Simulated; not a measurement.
# Nb2, PBE: a self-consistent calculation at fixed positions

Program: an electronic-structure code (development build), plane waves with its own PAW datasets. The cell is a known structure type with other elements put in, then strained and with its atoms displaced. It was generated, and needn't be a real material.

## Input

Lengths are in Å, energies in eV and positions fractional. Keys for the starting density, mixing and convergence are left out.

```yaml
crystal:
  lattice:
    - [3.222705, 0.005272, 0.014518]
    - [-1.606787, 2.779043, -0.000482]
    - [0.02358, 0.01271, 5.296985]
  atoms:
    - { symbol: Nb, position: [0.323689, 0.64475, 0.242034] }
    - { symbol: Nb, position: [0.692637, 0.342514, 0.705424] }
kpoints:
  mp_grid: { grid: [6, 6, 4], shift: [0.5, 0.5, 0.5] }
magnetization:
  spin_polarized: false
scf:
  occupations: { method: fermi_dirac }
  lower_state_search: "off"
hamiltonian:
  pseudopotentials: { kind: paw }
  xc: pbe
basis:
  ecutwfc: 420
```

## Result

- Free energy: -9102.9430 eV per cell, -4551.4715 eV per atom (its zero depends on the PAW datasets)
- Energy extrapolated to zero smearing: -9102.8721 eV per cell
- Valence electrons: 26
- k-points at the start of the run: 72
- Spin: not polarised

Electrons near each atom are the smooth valence density's integral over a sphere (radii in Å: Nb 1.40). The spheres may overlap, only waves up to 11 Å⁻¹ are summed, and the values aren't ionic charges.

| Atom | Electrons |
|---|---|
| Nb 1 | 11.03 |
| Nb 2 | 11.03 |

Long-wave Fourier components of the smooth valence density, as its integral over the cell times exp(-iG·r), in electrons:

| h k l | d, Å | Re | Im |
|---|---|---|---|
| 0 0 1 | 5.297 | -2.35 | -0.39 |
| 1 0 0 | 2.792 | -4.94 | 0.25 |
| 1 -1 0 | 2.785 | -6.28 | 0.57 |
| 0 1 0 | 2.782 | -7.15 | -0.29 |
| 0 0 2 | 2.648 | -10.6 | -3.62 |
| 1 0 1 | 2.481 | -8.98 | -1.03 |
| 1 -1 1 | 2.470 | 9.49 | 0.70 |
| 0 1 1 | 2.468 | 8.93 | 1.86 |
| 1 0 -1 | 2.460 | 9.67 | -2.13 |
| 1 -1 -1 | 2.459 | -7.91 | 2.07 |
| 0 1 -1 | 2.458 | -7.56 | 0.95 |
| 1 0 2 | 1.931 | 4.04 | 1.16 |
| 1 -1 2 | 1.924 | 2.10 | 0.51 |
| 0 1 2 | 1.923 | 2.52 | 0.98 |

This state isn't known to be the ground state.
